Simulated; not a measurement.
# InSbTe3, revPBE: a self-consistent calculation at fixed positions

Program: an electronic-structure code (development build), plane waves with its own PAW datasets. The cell is a known structure type with other elements put in, at an estimated volume. It was generated, and needn't be a real material.

## Input

Lengths are in Å, energies in eV and positions fractional. Keys for the starting density, mixing and convergence are left out.

```yaml
crystal:
  lattice:
    - [3.660754, 6.34061, 0.0]
    - [-3.660754, 6.34061, 0.0]
    - [0.0, 0.0, 7.382858]
  atoms:
    - { symbol: In, position: [0.3333, 0.3334, 0.4999] }
    - { symbol: Sb, position: [0.0, 0.0, 0.3382] }
    - { symbol: Te, position: [0.0, 0.6601, 0.23403] }
    - { symbol: Te, position: [0.3399, 0.0, 0.23403] }
    - { symbol: Te, position: [0.6601, 0.3399, 0.23403] }
kpoints:
  mp_grid: { grid: [3, 3, 3], shift: [0.0, 0.0, 0.5] }
magnetization:
  spin_polarized: false
scf:
  occupations: { method: fermi_dirac, width: 0.0329 }
  lower_state_search: "off"
hamiltonian:
  pseudopotentials: { kind: paw }
  xc: revpbe
basis:
  ecutwfc: 420
```

## Result

- Free energy: -33052.1724 eV per cell, -6610.4345 eV per atom (its zero depends on the PAW datasets)
- Energy extrapolated to zero smearing: -33052.1641 eV per cell
- Valence electrons: 76
- k-points at the start of the run: 14
- Spin: not polarised

Electrons near each atom are the smooth valence density's integral over a sphere (radii in Å: In 1.40, Sb 1.40, Te 1.40). The spheres may overlap, only waves up to 11 Å⁻¹ are summed, and the values aren't ionic charges.

| Atom | Electrons |
|---|---|
| In 1 | 11.28 |
| Sb 2 | 13.21 |
| Te 3 | 14.08 |
| Te 4 | 14.08 |
| Te 5 | 14.08 |

Long-wave Fourier components of the smooth valence density, as its integral over the cell times exp(-iG·r), in electrons:

| h k l | d, Å | Re | Im |
|---|---|---|---|
| 0 0 1 | 7.383 | -14.3 | -54.6 |
| 0 1 0 | 6.341 | 6.31 | -9.65 |
| 1 0 0 | 6.341 | 6.31 | -9.65 |
| 1 1 0 | 6.341 | 6.31 | 9.65 |
| 0 1 1 | 4.810 | -1.12 | -0.37 |
| 0 1 -1 | 4.810 | -1.13 | 17.8 |
| 1 0 1 | 4.810 | -1.12 | -0.36 |
| 1 0 -1 | 4.810 | -1.14 | 17.8 |
| 1 1 1 | 4.810 | -1.14 | -17.8 |
| 1 1 -1 | 4.810 | -1.12 | 0.36 |
| 0 0 2 | 3.691 | -28.1 | 2.76 |
| 1 -1 0 | 3.661 | 2.65 | -28.4 |
| 1 2 0 | 3.661 | 2.65 | -28.4 |
| 2 1 0 | 3.661 | 2.65 | 28.4 |

This state isn't known to be the ground state.
